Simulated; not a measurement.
# Rb2Sn8Au2, r2SCAN: a self-consistent calculation at fixed positions

Program: an electronic-structure code (development build), plane waves with its own PAW datasets. The cell is a known structure type with other elements put in, then strained and with its atoms displaced. It was generated, and needn't be a real material.

## Input

Lengths are in Å, energies in eV and positions fractional. Keys for the starting density, mixing and convergence are left out.

```yaml
crystal:
  lattice:
    - [0.030594, 7.045951, -0.001879]
    - [7.067685, 0.030594, -0.062412]
    - [3.608976, 3.540074, -6.769242]
  atoms:
    - { symbol: Rb, position: [0.256323, 0.253887, 0.493193] }
    - { symbol: Rb, position: [0.74562, 0.747931, 0.497212] }
    - { symbol: Sn, position: [0.779466, 0.28527, 0.762502] }
    - { symbol: Sn, position: [0.283414, 0.463449, 0.755] }
    - { symbol: Sn, position: [0.454848, 0.957205, 0.760325] }
    - { symbol: Sn, position: [0.952664, 0.780759, 0.764057] }
    - { symbol: Sn, position: [0.718082, 0.551191, 0.232605] }
    - { symbol: Sn, position: [0.214536, 0.72557, 0.242237] }
    - { symbol: Sn, position: [0.040525, 0.219354, 0.242366] }
    - { symbol: Sn, position: [0.538854, 0.041626, 0.240008] }
    - { symbol: Au, position: [0.496473, 0.988591, 0.007104] }
    - { symbol: Au, position: [0.002946, 0.504272, 0.003813] }
kpoints:
  mp_grid: { grid: [3, 3, 3], shift: [0.5, 0.5, 0.5] }
magnetization:
  spin_polarized: false
scf:
  occupations: { method: fermi_dirac, width: 0.1466 }
  lower_state_search: "off"
hamiltonian:
  pseudopotentials: { kind: paw }
  xc: r2scan
basis:
  ecutwfc: 500
```

## Result

- Free energy: -81177.1307 eV per cell, -6764.7609 eV per atom (its zero depends on the PAW datasets)
- Energy extrapolated to zero smearing: -81176.8431 eV per cell
- Valence electrons: 168
- k-points at the start of the run: 14
- Spin: not polarised

Electrons near each atom are the smooth valence density's integral over a sphere (radii in Å: Rb 1.40, Sn 1.40, Au 1.40). The spheres may overlap, only waves up to 11 Å⁻¹ are summed, and the values aren't ionic charges.

| Atom | Electrons |
|---|---|
| Rb 1 | 7.64 |
| Rb 2 | 7.65 |
| Sn 3 | 12.40 |
| Sn 4 | 12.40 |
| Sn 5 | 12.41 |
| Sn 6 | 12.47 |
| Sn 7 | 12.48 |
| Sn 8 | 12.58 |
| Sn 9 | 12.49 |
| Sn 10 | 12.46 |
| Au 11 | 18.86 |
| Au 12 | 18.86 |

Long-wave Fourier components of the smooth valence density, as its integral over the cell times exp(-iG·r), in electrons:

| h k l | d, Å | Re | Im |
|---|---|---|---|
| 0 0 1 | 6.736 | 25.7 | -1.61 |
| 0 1 1 | 6.304 | 0.24 | 0.58 |
| 1 0 1 | 6.245 | 0.04 | 0.46 |
| 1 0 0 | 6.242 | -0.60 | -0.52 |
| 0 1 0 | 6.213 | -0.08 | 2.96 |
| 1 1 1 | 5.011 | -43.3 | 0.72 |
| 1 -1 0 | 4.968 | -42.7 | -0.26 |
| 1 1 2 | 4.046 | -41.3 | 1.89 |
| 1 -1 -1 | 4.022 | -40.9 | -0.82 |
| 1 1 0 | 3.996 | -41.4 | -1.21 |
| 1 -1 1 | 3.975 | -41.0 | -0.14 |
| 0 1 2 | 3.821 | -0.17 | 1.25 |
| 1 0 2 | 3.788 | 0.17 | 1.23 |
| 1 0 -1 | 3.786 | 0.82 | 0.74 |

This state isn't known to be the ground state.
